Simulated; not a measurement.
# Bi4Nd2Au2, r2SCAN +U: a self-consistent calculation at fixed positions

Program: an electronic-structure code (development build), plane waves with its own PAW datasets. The cell is strained, with displaced atoms. It was generated, and needn't be a real material.

## Input

Lengths are in Å, energies in eV and positions fractional. Keys for the starting density, mixing and convergence are left out.

```yaml
crystal:
  lattice:
    - [4.687121, 0.011089, 0.002176]
    - [0.011089, 4.643263, -0.00328]
    - [0.004661, -0.007026, 10.015561]
  atoms:
    - { symbol: Bi, position: [0.251887, 0.270098, 0.819143], spin: 0.0 }
    - { symbol: Bi, position: [0.74885, 0.737581, 0.181179], spin: 0.0 }
    - { symbol: Nd, position: [0.742728, 0.746392, 0.760191], spin: 3.0 }
    - { symbol: Nd, position: [0.241872, 0.242204, 0.239301], spin: -3.0 }
    - { symbol: Bi, position: [0.730953, 0.250389, 0.499964], spin: 0.0 }
    - { symbol: Bi, position: [0.226981, 0.739492, 0.494028], spin: 0.0 }
    - { symbol: Au, position: [0.758636, 0.27913, 0.999848], spin: 0.0 }
    - { symbol: Au, position: [0.239387, 0.758882, 0.984581], spin: 0.0 }
kpoints:
  mp_grid: { grid: [4, 4, 2], shift: [0.0, 0.0, 0.0] }
magnetization:
  spin_polarized: true
scf:
  occupations: { method: fermi_dirac }
hamiltonian:
  pseudopotentials: { kind: paw }
  xc: r2scan
  hubbard:
    projectors: all-electron-ortho-atomic
    sites: [{ species: Nd, l: f, u_eff: 6.15 }]
basis:
  ecutwfc: 500
```

## Result

- Free energy: -90665.8811 eV per cell, -11333.2351 eV per atom (its zero depends on the PAW datasets)
- Energy extrapolated to zero smearing: -90665.8325 eV per cell
- Valence electrons: 126
- k-points at the start of the run: 20
- Spin: collinear
- Total spin moment of the cell: about 0.0 μB

Electrons near each atom are the smooth valence density's integral over a sphere (radii in Å: Bi 1.40, Nd 1.40, Au 1.40). The spheres may overlap, only waves up to 11 Å⁻¹ are summed, and the values aren't ionic charges. The spin moments are the program's own, from other spheres that don't overlap.

| Atom | Electrons | Spin moment, μB |
|---|---|---|
| Bi 1 | 12.96 | -0.01 |
| Bi 2 | 12.93 | 0.01 |
| Nd 3 | 11.39 | 3.08 |
| Nd 4 | 11.39 | -3.09 |
| Bi 5 | 12.87 | 0.00 |
| Bi 6 | 12.87 | 0.00 |
| Au 7 | 17.89 | 0.00 |
| Au 8 | 17.89 | 0.00 |

Long-wave Fourier components of the smooth valence density, as its integral over the cell times exp(-iG·r), in electrons:

| h k l | d, Å | Re | Im |
|---|---|---|---|
| 0 0 1 | 10.016 | 21.6 | 1.23 |
| 0 0 2 | 5.008 | 19.4 | 3.93 |
| 1 0 0 | 4.687 | 1.98 | 0.06 |
| 0 1 0 | 4.643 | -4.73 | 0.28 |
| 1 0 1 | 4.247 | 3.63 | -0.87 |
| 1 0 -1 | 4.244 | -0.76 | 0.89 |
| 0 1 -1 | 4.215 | -2.08 | 1.19 |
| 0 1 1 | 4.210 | -1.97 | -0.84 |
| 1 0 2 | 3.424 | 16.8 | 0.39 |
| 1 0 -2 | 3.420 | -13.1 | 0.16 |
| 0 1 -2 | 3.407 | -9.72 | 0.17 |
| 0 1 2 | 3.402 | 7.20 | -0.49 |
| 0 0 3 | 3.338 | -12.2 | 2.79 |
| 1 1 0 | 3.307 | 10.7 | -0.78 |

This state isn't known to be the ground state. An open f shell has many self-consistent states, and a run often ends in a higher one.
